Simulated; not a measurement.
# H7Zn4, PBE: a self-consistent calculation at fixed positions

Program: an electronic-structure code (development build), plane waves with its own PAW datasets. The system is an isolated atom, molecule or cluster in a periodic box.

## Input

Lengths are in Å, energies in eV and positions fractional. Keys for the starting density, mixing and convergence are left out.

```yaml
crystal:
  lattice:
    - [15.663334, 0.0, 0.0]
    - [0.0, 15.663334, 0.0]
    - [0.0, 0.0, 15.663334]
  atoms:
    - { symbol: H, position: [0.5, 0.5, 0.373023059] }
    - { symbol: H, position: [0.5, 0.373023059, 0.5] }
    - { symbol: H, position: [0.626976941, 0.5, 0.5] }
    - { symbol: H, position: [0.373023059, 0.5, 0.5] }
    - { symbol: H, position: [0.5, 0.626976941, 0.5] }
    - { symbol: H, position: [0.5, 0.5, 0.626976941] }
    - { symbol: H, position: [0.5, 0.5, 0.5] }
    - { symbol: Zn, position: [0.436511529, 0.436511529, 0.436511529] }
    - { symbol: Zn, position: [0.563488471, 0.563488471, 0.436511529] }
    - { symbol: Zn, position: [0.563488471, 0.436511529, 0.563488471] }
    - { symbol: Zn, position: [0.436511529, 0.563488471, 0.563488471] }
kpoints:
  mp_grid: { grid: [1, 1, 1], shift: [0.0, 0.0, 0.0] }
magnetization:
  spin_polarized: false
scf:
  occupations: { method: fermi_dirac }
  lower_state_search: "off"
hamiltonian:
  pseudopotentials: { kind: paw }
  xc: pbe
basis:
  ecutwfc: 420
```

## Result

- Free energy: -13379.8719 eV per cell, -1216.3520 eV per atom (its zero depends on the PAW datasets)
- Energy extrapolated to zero smearing: -13379.7368 eV per cell
- Valence electrons: 55
- k-points at the start of the run: 1
- Spin: not polarised

Electrons near each atom are the smooth valence density's integral over a sphere (radii in Å: H 0.66, Zn 1.40). The spheres may overlap, only waves up to 11 Å⁻¹ are summed, and the values aren't ionic charges.

| Atom | Electrons |
|---|---|
| H 1 | 0.66 |
| H 2 | 0.66 |
| H 3 | 0.66 |
| H 4 | 0.66 |
| H 5 | 0.66 |
| H 6 | 0.66 |
| H 7 | 0.82 |
| Zn 8 | 11.37 |
| Zn 9 | 11.37 |
| Zn 10 | 11.37 |
| Zn 11 | 11.37 |

Long-wave Fourier components of the smooth valence density, as its integral over the cell times exp(-iG·r), in electrons:

| h k l | d, Å | Re | Im |
|---|---|---|---|
| 0 0 1 | 15.663 | -49.8 | 0.00 |
| 0 1 0 | 15.663 | -49.8 | 0.00 |
| 1 0 0 | 15.663 | -49.8 | 0.00 |
| 0 1 1 | 11.076 | 45.0 | 0.00 |
| 0 1 -1 | 11.076 | 45.0 | 0.00 |
| 1 0 1 | 11.076 | 45.0 | 0.00 |
| 1 0 -1 | 11.076 | 45.0 | 0.00 |
| 1 1 0 | 11.076 | 45.0 | 0.00 |
| 1 -1 0 | 11.076 | 45.0 | 0.00 |
| 1 1 1 | 9.043 | -40.6 | 2.62 |
| 1 1 -1 | 9.043 | -40.6 | -2.62 |
| 1 -1 1 | 9.043 | -40.6 | -2.62 |
| 1 -1 -1 | 9.043 | -40.6 | 2.62 |
| 0 0 2 | 7.832 | 36.1 | 0.00 |

This state isn't known to be the ground state.
